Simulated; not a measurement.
# Sn2Tl4Cl12, r2SCAN: a self-consistent calculation at fixed positions

Program: an electronic-structure code (development build), plane waves with its own PAW datasets. The cell is strained, with displaced atoms. It was generated, and needn't be a real material.

## Input

Lengths are in Å, energies in eV and positions fractional. Keys for the starting density, mixing and convergence are left out.

```yaml
crystal:
  lattice:
    - [-4.913697, -0.212111, 4.847889]
    - [5.296302, 0.283202, 5.230493]
    - [0.495313, 9.672217, 0.07109]
  atoms:
    - { symbol: Sn, position: [0.0088, 0.973469, 0.008437] }
    - { symbol: Sn, position: [0.536322, 0.499088, 0.498016] }
    - { symbol: Tl, position: [0.948349, 0.509778, 0.276437] }
    - { symbol: Tl, position: [0.494718, 0.989977, 0.7377] }
    - { symbol: Tl, position: [0.999559, 0.505254, 0.766368] }
    - { symbol: Tl, position: [0.526296, 0.993225, 0.285663] }
    - { symbol: Cl, position: [0.273373, 0.711655, 0.497408] }
    - { symbol: Cl, position: [0.786756, 0.235968, 0.002106] }
    - { symbol: Cl, position: [0.001915, 0.972465, 0.232768] }
    - { symbol: Cl, position: [0.525061, 0.490983, 0.728365] }
    - { symbol: Cl, position: [0.249455, 0.748699, 0.987325] }
    - { symbol: Cl, position: [0.719595, 0.281914, 0.484801] }
    - { symbol: Cl, position: [0.978973, 0.974275, 0.782995] }
    - { symbol: Cl, position: [0.461894, 0.521633, 0.268463] }
    - { symbol: Cl, position: [0.260485, 0.212226, 0.03169] }
    - { symbol: Cl, position: [0.753941, 0.743621, 0.489662] }
    - { symbol: Cl, position: [0.230243, 0.256207, 0.488862] }
    - { symbol: Cl, position: [0.773194, 0.768375, 0.004423] }
kpoints:
  mp_grid: { grid: [3, 3, 2], shift: [0.0, 0.0, 0.5] }
magnetization:
  spin_polarized: false
scf:
  occupations: { method: fermi_dirac, width: 0.0256 }
  lower_state_search: "off"
hamiltonian:
  pseudopotentials: { kind: paw }
  xc: r2scan
basis:
  ecutwfc: 500
```

## Result

- Free energy: -70932.0530 eV per cell, -3940.6696 eV per atom (its zero depends on the PAW datasets)
- Energy extrapolated to zero smearing: -70932.0530 eV per cell
- Valence electrons: 164
- k-points at the start of the run: 9
- Spin: not polarised

Electrons near each atom are the smooth valence density's integral over a sphere (radii in Å: Sn 1.40, Tl 1.40, Cl 1.28). The spheres may overlap, only waves up to 11 Å⁻¹ are summed, and the values aren't ionic charges.

| Atom | Electrons |
|---|---|
| Sn 1 | 12.80 |
| Sn 2 | 12.85 |
| Tl 3 | 11.12 |
| Tl 4 | 11.08 |
| Tl 5 | 11.09 |
| Tl 6 | 11.11 |
| Cl 7 | 6.27 |
| Cl 8 | 6.24 |
| Cl 9 | 6.39 |
| Cl 10 | 6.33 |
| Cl 11 | 6.27 |
| Cl 12 | 6.47 |
| Cl 13 | 6.39 |
| Cl 14 | 6.34 |
| Cl 15 | 6.23 |
| Cl 16 | 6.30 |
| Cl 17 | 6.20 |
| Cl 18 | 6.37 |

Long-wave Fourier components of the smooth valence density, as its integral over the cell times exp(-iG·r), in electrons:

| h k l | d, Å | Re | Im |
|---|---|---|---|
| 0 0 1 | 9.636 | -3.92 | -3.34 |
| 0 1 0 | 7.425 | -0.83 | 6.84 |
| 1 0 0 | 6.892 | 0.88 | 6.90 |
| 0 1 1 | 6.119 | 29.1 | 1.67 |
| 1 0 -1 | 5.775 | 29.3 | -3.48 |
| 0 1 -1 | 5.670 | 29.6 | 2.73 |
| 1 0 1 | 5.451 | 32.9 | -3.95 |
| 1 -1 0 | 5.075 | 4.68 | -6.60 |
| 1 1 0 | 5.028 | 3.90 | -1.12 |
| 0 0 2 | 4.818 | 6.10 | 8.77 |
| 1 -1 -1 | 4.685 | 2.76 | 2.77 |
| 1 1 1 | 4.474 | 3.72 | 4.20 |
| 1 1 -1 | 4.442 | 4.59 | 3.90 |
| 1 -1 1 | 4.318 | 2.73 | -3.69 |

This state isn't known to be the ground state.
